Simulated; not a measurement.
# AuCl4Rh2, PBE: a self-consistent calculation at fixed positions

Program: an electronic-structure code (development build), plane waves with its own PAW datasets. The cell is a known structure type with other elements put in, then strained and with its atoms displaced. It was generated, and needn't be a real material.

## Input

Lengths are in Å, energies in eV and positions fractional. Keys for the starting density, mixing and convergence are left out.

```yaml
crystal:
  lattice:
    - [6.419863, -0.002255, -0.086995]
    - [-0.002255, 6.833558, 0.136446]
    - [-0.052005, 0.081567, 4.008117]
  atoms:
    - { symbol: Au, position: [0.007718, 0.054716, 0.98819] }
    - { symbol: Cl, position: [0.227475, 0.264034, 0.030688] }
    - { symbol: Cl, position: [0.745591, 0.250343, 0.06778] }
    - { symbol: Cl, position: [0.76403, 0.739174, 0.001633] }
    - { symbol: Cl, position: [0.212004, 0.746352, 0.006486] }
    - { symbol: Rh, position: [0.049621, 0.533698, 0.444455], spin: 1, spin_axis: [-0.01297, 0.02034, 0.99971] }
    - { symbol: Rh, position: [0.478689, 0.970274, 0.515918], spin: -1, spin_axis: [-0.01297, 0.02034, 0.99971] }
kpoints:
  mp_grid: { grid: [3, 3, 5], shift: [0.0, 0.5, 0.0] }
magnetization:
  noncollinear: true
  spin_orbit: false
scf:
  occupations: { method: cold, width: 0.1376 }
hamiltonian:
  pseudopotentials: { kind: paw }
  xc: pbe
basis:
  ecutwfc: 420
```

## Result

- Free energy: -30267.6366 eV per cell, -4323.9481 eV per atom (its zero depends on the PAW datasets)
- Energy extrapolated to zero smearing: -30267.6369 eV per cell
- Valence electrons: 81
- k-points at the start of the run: 23
- Spin: spinor wavefunctions
- Total spin moment of the cell: about (0.0, 0.0, -0.2) μB

Electrons near each atom are the smooth valence density's integral over a sphere (radii in Å: Au 1.40, Cl 1.28, Rh 1.40). The spheres may overlap, only waves up to 11 Å⁻¹ are summed, and the values aren't ionic charges. The spin moments are the program's own, under a smooth weight round each atom that overlaps its neighbours', so an atom can show some of a neighbour's spin and they needn't add up to the total.

| Atom | Electrons | Spin moment (x, y, z), μB |
|---|---|---|
| Au 1 | 18.28 | 0.00, 0.00, -0.06 |
| Cl 2 | 6.56 | 0.00, 0.00, 0.01 |
| Cl 3 | 6.30 | 0.00, 0.00, -0.05 |
| Cl 4 | 6.12 | 0.00, 0.00, 0.01 |
| Cl 5 | 6.21 | 0.00, 0.00, 0.02 |
| Rh 6 | 15.67 | -0.02, 0.03, 1.36 |
| Rh 7 | 15.54 | 0.02, -0.03, -1.41 |

Long-wave Fourier components of the smooth valence density, as its integral over the cell times exp(-iG·r), in electrons:

| h k l | d, Å | Re | Im |
|---|---|---|---|
| 0 1 0 | 6.829 | 15.0 | 0.37 |
| 1 0 0 | 6.418 | 18.8 | -7.17 |
| 1 1 0 | 4.677 | -11.0 | -1.99 |
| 1 -1 0 | 4.677 | -12.9 | 5.63 |
| 0 0 1 | 4.005 | 7.64 | -5.21 |
| 0 1 1 | 3.517 | 9.54 | -2.33 |
| 1 0 -1 | 3.439 | 16.0 | 8.46 |
| 0 2 0 | 3.415 | 15.3 | -8.79 |
| 0 1 -1 | 3.395 | 11.9 | -14.4 |
| 1 0 1 | 3.358 | 15.2 | 0.03 |
| 2 0 0 | 3.209 | 17.6 | -7.19 |
| 1 -1 -1 | 3.115 | 32.6 | -3.24 |
| 1 1 1 | 3.054 | 32.1 | -3.22 |
| 1 1 -1 | 3.030 | 26.7 | -7.46 |

This state isn't known to be the ground state.
